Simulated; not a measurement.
# CeI2O2, PBE: a self-consistent calculation at fixed positions

Program: an electronic-structure code (development build), plane waves with its own PAW datasets. The cell is a crystal's, with a point defect. It was generated, and needn't be a real material.

## Input

Lengths are in Å, energies in eV and positions fractional. Keys for the starting density, mixing and convergence are left out.

```yaml
crystal:
  lattice:
    - [4.0455, -0.00498, -0.031922]
    - [-0.00498, 4.121428, -0.009625]
    - [-0.076023, -0.022923, 9.661416]
  atoms:
    - { symbol: Ce, position: [0.231604, 0.261147, 0.624366] }
    - { symbol: I, position: [0.227622, 0.244425, 0.181644] }
    - { symbol: I, position: [0.732658, 0.752375, 0.815622] }
    - { symbol: O, position: [0.740386, 0.236109, 0.498577] }
    - { symbol: O, position: [0.252782, 0.74842, 0.500366] }
kpoints:
  mp_grid: { grid: [5, 5, 2], shift: [0.0, 0.5, 0.0] }
magnetization:
  spin_polarized: false
scf:
  occupations: { method: fermi_dirac }
  lower_state_search: "off"
hamiltonian:
  pseudopotentials: { kind: paw }
  xc: pbe
basis:
  ecutwfc: 420
```

## Result

- Free energy: -22736.9521 eV per cell, -4547.3904 eV per atom (its zero depends on the PAW datasets)
- Energy extrapolated to zero smearing: -22736.8361 eV per cell
- Valence electrons: 58
- k-points at the start of the run: 26
- Spin: not polarised

Electrons near each atom are the smooth valence density's integral over a sphere (radii in Å: Ce 1.40, I 1.40, O 0.95). The spheres may overlap, only waves up to 11 Å⁻¹ are summed, and the values aren't ionic charges.

| Atom | Electrons |
|---|---|
| Ce 1 | 9.25 |
| I 2 | 14.82 |
| I 3 | 15.10 |
| O 4 | 5.41 |
| O 5 | 5.39 |

Long-wave Fourier components of the smooth valence density, as its integral over the cell times exp(-iG·r), in electrons:

| h k l | d, Å | Re | Im |
|---|---|---|---|
| 0 0 1 | 9.660 | -6.30 | 7.52 |
| 0 0 2 | 4.830 | -7.03 | -7.98 |
| 0 1 0 | 4.121 | 0.54 | -6.58 |
| 1 0 0 | 4.045 | 0.74 | -6.40 |
| 0 1 -1 | 3.797 | 17.7 | 4.74 |
| 0 1 1 | 3.784 | -17.4 | 3.66 |
| 1 0 -1 | 3.752 | 17.2 | 6.38 |
| 1 0 1 | 3.710 | -17.0 | 1.94 |
| 0 0 3 | 3.220 | -25.8 | 2.94 |
| 0 1 -2 | 3.143 | 20.4 | -0.60 |
| 0 1 2 | 3.128 | -20.3 | -0.22 |
| 1 0 -2 | 3.126 | 19.9 | 2.06 |
| 1 0 2 | 3.077 | -20.6 | -2.91 |
| 1 -1 0 | 2.890 | 14.9 | 3.26 |

This state isn't known to be the ground state.
